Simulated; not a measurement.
# S8Cu4Cd2Ge2, PBE: a self-consistent calculation at fixed positions

Program: an electronic-structure code (development build), plane waves with its own PAW datasets. The cell matches entry 2107119 of the Crystallography Open Database, at 1.042 times its volume per atom.

## Input

Lengths are in Å, energies in eV and positions fractional. Keys for the starting density, mixing and convergence are left out.

```yaml
crystal:
  lattice:
    - [7.797652, 0.0, 0.0]
    - [0.0, 6.645035, 0.0]
    - [0.0, 0.0, 6.385519]
  atoms:
    - { symbol: S, position: [0.226, 0.344, 0.359] }
    - { symbol: S, position: [0.274, 0.656, 0.859] }
    - { symbol: S, position: [0.774, 0.344, 0.359] }
    - { symbol: S, position: [0.726, 0.656, 0.859] }
    - { symbol: S, position: [0.0, 0.199, 0.838] }
    - { symbol: S, position: [0.5, 0.801, 0.338] }
    - { symbol: Cu, position: [0.252, 0.324, 0.0] }
    - { symbol: Cu, position: [0.248, 0.676, 0.5] }
    - { symbol: Cu, position: [0.748, 0.324, 0.0] }
    - { symbol: Cu, position: [0.752, 0.676, 0.5] }
    - { symbol: S, position: [0.0, 0.851, 0.394] }
    - { symbol: S, position: [0.5, 0.149, 0.894] }
    - { symbol: Cd, position: [0.0, 0.848, 0.995] }
    - { symbol: Cd, position: [0.5, 0.152, 0.495] }
    - { symbol: Ge, position: [0.0, 0.179, 0.49] }
    - { symbol: Ge, position: [0.5, 0.821, 0.99] }
kpoints:
  mp_grid: { grid: [3, 3, 3], shift: [0.5, 0.5, 0.0] }
magnetization:
  spin_polarized: false
scf:
  occupations: { method: fermi_dirac }
  lower_state_search: "off"
hamiltonian:
  pseudopotentials: { kind: paw }
  xc: pbe
basis:
  ecutwfc: 420
```

## Result

- Free energy: -58822.5456 eV per cell, -3676.4091 eV per atom (its zero depends on the PAW datasets)
- Energy extrapolated to zero smearing: -58822.5447 eV per cell
- Valence electrons: 192
- k-points at the start of the run: 8
- Spin: not polarised

Electrons near each atom are the smooth valence density's integral over a sphere (radii in Å: S 1.32, Cu 1.40, Cd 1.40, Ge 1.40). The spheres may overlap, only waves up to 11 Å⁻¹ are summed, and the values aren't ionic charges.

| Atom | Electrons |
|---|---|
| S 1 | 5.43 |
| S 2 | 5.43 |
| S 3 | 5.43 |
| S 4 | 5.43 |
| S 5 | 5.45 |
| S 6 | 5.45 |
| Cu 7 | 18.59 |
| Cu 8 | 18.59 |
| Cu 9 | 18.59 |
| Cu 10 | 18.59 |
| S 11 | 5.42 |
| S 12 | 5.42 |
| Cd 13 | 18.67 |
| Cd 14 | 18.67 |
| Ge 15 | 13.31 |
| Ge 16 | 13.31 |

Long-wave Fourier components of the smooth valence density, as its integral over the cell times exp(-iG·r), in electrons:

| h k l | d, Å | Re | Im |
|---|---|---|---|
| 0 1 0 | 6.645 | -2.23 | 0.00 |
| 1 1 0 | 5.058 | 0.00 | 3.61 |
| 1 -1 0 | 5.058 | 0.00 | -3.61 |
| 1 0 1 | 4.940 | 5.41 | -0.42 |
| 1 0 -1 | 4.940 | 5.41 | 0.42 |
| 0 1 1 | 4.604 | -1.97 | -12.9 |
| 0 1 -1 | 4.604 | 1.97 | -12.9 |
| 1 1 1 | 3.965 | 7.52 | 0.26 |
| 1 1 -1 | 3.965 | 7.52 | -0.26 |
| 1 -1 1 | 3.965 | 7.52 | 0.26 |
| 1 -1 -1 | 3.965 | 7.52 | -0.26 |
| 2 0 0 | 3.899 | -11.1 | 0.00 |
| 2 1 0 | 3.363 | 65.1 | 0.00 |
| 2 -1 0 | 3.363 | 65.1 | 0.00 |

This state isn't known to be the ground state.
